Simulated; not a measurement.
# Dy2C4, PBE +U: a self-consistent calculation at fixed positions

Program: an electronic-structure code (development build), plane waves with its own PAW datasets. The cell is a known structure type with other elements put in, at an estimated volume. It was generated, and needn't be a real material.

## Input

Lengths are in Å, energies in eV and positions fractional. Keys for the starting density, mixing and convergence are left out.

```yaml
crystal:
  lattice:
    - [0.0, 7.62160009, 0.0]
    - [3.81080004, 0.0, 0.0]
    - [1.90540053, 1.90540053, -3.1830941]
  atoms:
    - { symbol: Dy, position: [0.0, 0.0, 0.0] }
    - { symbol: Dy, position: [0.5, 0.0, 0.0] }
    - { symbol: C, position: [0.2015, 0.403, 0.194] }
    - { symbol: C, position: [0.7015, 0.403, 0.194] }
    - { symbol: C, position: [0.2985, 0.597, 0.806] }
    - { symbol: C, position: [0.7985, 0.597, 0.806] }
kpoints:
  mp_grid: { grid: [3, 6, 6], shift: [0.5, 0.0, 0.5] }
magnetization:
  spin_polarized: true
scf:
  occupations: { method: fermi_dirac }
hamiltonian:
  pseudopotentials: { kind: paw }
  xc: pbe
  hubbard:
    projectors: all-electron-ortho-atomic
    sites: [{ species: Dy, l: f, u_eff: 2.81 }]
basis:
  ecutwfc: 420
```

## Result

- Free energy: -22214.3421 eV per cell, -3702.3903 eV per atom (its zero depends on the PAW datasets)
- Energy extrapolated to zero smearing: -22214.2734 eV per cell
- Valence electrons: 56
- k-points at the start of the run: 54 (the crystal's symmetry wasn't imposed)
- Spin: collinear
- Total spin moment of the cell: about 9.2 μB

Electrons near each atom are the smooth valence density's integral over a sphere (radii in Å: Dy 1.40, C 1.06). The spheres may overlap, only waves up to 11 Å⁻¹ are summed, and the values aren't ionic charges. The spin moments are the program's own, from other spheres that don't overlap.

| Atom | Electrons | Spin moment, μB |
|---|---|---|
| Dy 1 | 17.74 | 4.61 |
| Dy 2 | 17.74 | 4.61 |
| C 3 | 4.33 | -0.01 |
| C 4 | 4.33 | -0.01 |
| C 5 | 4.33 | -0.01 |
| C 6 | 4.33 | -0.01 |

Long-wave Fourier components of the smooth valence density, as its integral over the cell times exp(-iG·r), in electrons:

| h k l | d, Å | Re | Im |
|---|---|---|---|
| 2 0 1 | 3.270 | 18.2 | 0.00 |
| 0 1 1 | 3.270 | 18.2 | 0.00 |
| 2 0 0 | 3.270 | 18.2 | 0.00 |
| 0 1 0 | 3.270 | 18.2 | 0.00 |
| 0 0 1 | 3.183 | 29.2 | 0.00 |
| 2 -1 0 | 2.695 | 31.9 | 0.00 |
| 2 1 1 | 2.695 | 31.9 | 0.00 |
| 2 1 2 | 2.057 | 19.7 | 0.00 |
| 2 -1 -1 | 2.057 | 19.7 | 0.00 |
| 2 -1 1 | 2.057 | 19.7 | 0.00 |
| 2 1 0 | 2.057 | 19.7 | 0.00 |
| 4 0 1 | 1.905 | 20.6 | 0.00 |
| 0 2 1 | 1.905 | 20.6 | 0.00 |
| 0 1 2 | 1.854 | 16.4 | 0.00 |

This state isn't known to be the ground state. An open f shell has many self-consistent states, and a run often ends in a higher one.
